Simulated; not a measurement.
# Sb12Y4Hf8Be, r2SCAN: a self-consistent calculation at fixed positions

Program: an electronic-structure code (development build), plane waves with its own PAW datasets. The cell is a crystal's, with a point defect. It was generated, and needn't be a real material.

## Input

Lengths are in Å, energies in eV and positions fractional. Keys for the starting density, mixing and convergence are left out.

```yaml
crystal:
  lattice:
    - [8.060107, -0.213671, 0.050178]
    - [-0.213671, 8.395625, 0.387298]
    - [0.054986, 0.424408, 9.341887]
  atoms:
    - { symbol: Sb, position: [0.252151, 0.269612, 0.969204] }
    - { symbol: Sb, position: [0.260911, 0.762075, 0.994874] }
    - { symbol: Sb, position: [0.751316, 0.224134, 0.020251] }
    - { symbol: Sb, position: [0.772741, 0.739528, 0.030338] }
    - { symbol: "Y", position: [0.027254, 0.989466, 0.01216] }
    - { symbol: "Y", position: [0.014955, 0.509542, 0.00624] }
    - { symbol: "Y", position: [0.514593, 0.982361, 0.025564] }
    - { symbol: "Y", position: [0.497694, 0.471135, 0.982178] }
    - { symbol: Hf, position: [0.992115, 0.244976, 0.732716] }
    - { symbol: Hf, position: [0.01842, 0.728967, 0.740679] }
    - { symbol: Hf, position: [0.502115, 0.248995, 0.721802] }
    - { symbol: Hf, position: [0.507827, 0.752732, 0.735453] }
    - { symbol: Hf, position: [0.27568, 0.021438, 0.273892] }
    - { symbol: Hf, position: [0.242649, 0.489564, 0.25164] }
    - { symbol: Hf, position: [0.738411, 0.986356, 0.276345] }
    - { symbol: Hf, position: [0.749656, 0.493098, 0.251584] }
    - { symbol: Sb, position: [0.005508, 0.232001, 0.391335] }
    - { symbol: Sb, position: [0.009553, 0.75732, 0.376739] }
    - { symbol: Sb, position: [0.518115, 0.26276, 0.38687] }
    - { symbol: Sb, position: [0.493567, 0.777528, 0.392835] }
    - { symbol: Sb, position: [0.245458, 0.981273, 0.625578] }
    - { symbol: Sb, position: [0.224772, 0.5188, 0.612216] }
    - { symbol: Sb, position: [0.75653, 0.982832, 0.594878] }
    - { symbol: Sb, position: [0.772141, 0.487919, 0.613112] }
    - { symbol: Be, position: [0.259642, 0.26299, 0.463526] }
kpoints:
  mp_grid: { grid: [3, 2, 2], shift: [0.5, 0.5, 0.0] }
magnetization:
  spin_polarized: false
scf:
  occupations: { method: fermi_dirac }
  lower_state_search: "off"
hamiltonian:
  pseudopotentials: { kind: paw }
  xc: r2scan
basis:
  ecutwfc: 500
```

## Result

- Free energy: -219389.2438 eV per cell, -8775.5698 eV per atom (its zero depends on the PAW datasets)
- Energy extrapolated to zero smearing: -219388.9439 eV per cell
- Valence electrons: 434
- k-points at the start of the run: 6
- Spin: not polarised

Electrons near each atom are the smooth valence density's integral over a sphere (radii in Å: Sb 1.40, Y 1.40, Hf 1.40, Be 1.31). The spheres may overlap, only waves up to 11 Å⁻¹ are summed, and the values aren't ionic charges.

| Atom | Electrons |
|---|---|
| Sb 1 | 13.47 |
| Sb 2 | 13.45 |
| Sb 3 | 13.38 |
| Sb 4 | 13.41 |
| Y 5 | 9.07 |
| Y 6 | 9.20 |
| Y 7 | 9.15 |
| Y 8 | 9.13 |
| Hf 9 | 23.78 |
| Hf 10 | 23.88 |
| Hf 11 | 23.72 |
| Hf 12 | 23.75 |
| Hf 13 | 23.87 |
| Hf 14 | 23.81 |
| Hf 15 | 23.95 |
| Hf 16 | 23.83 |
| Sb 17 | 13.27 |
| Sb 18 | 13.07 |
| Sb 19 | 13.32 |
| Sb 20 | 13.20 |
| Sb 21 | 13.16 |
| Sb 22 | 13.15 |
| Sb 23 | 13.14 |
| Sb 24 | 13.14 |
| Be 25 | 2.34 |

Long-wave Fourier components of the smooth valence density, as its integral over the cell times exp(-iG·r), in electrons:

| h k l | d, Å | Re | Im |
|---|---|---|---|
| 0 0 1 | 9.312 | -10.9 | -3.91 |
| 0 1 0 | 8.361 | 1.94 | -1.31 |
| 1 0 0 | 8.051 | 1.04 | -3.66 |
| 0 1 1 | 6.526 | -11.4 | -3.15 |
| 1 0 1 | 6.138 | 9.68 | 3.49 |
| 1 0 -1 | 6.044 | -7.44 | -8.15 |
| 1 -1 0 | 5.959 | -12.5 | -0.56 |
| 0 1 -1 | 5.955 | -6.01 | 9.88 |
| 1 1 0 | 5.652 | -10.6 | 5.66 |
| 1 -1 -1 | 5.146 | 3.72 | 2.44 |
| 1 1 1 | 4.997 | 4.39 | 13.0 |
| 1 -1 1 | 4.901 | 2.79 | -6.88 |
| 1 1 -1 | 4.682 | -2.29 | -7.63 |
| 0 0 2 | 4.656 | -76.2 | -7.94 |

This state isn't known to be the ground state.
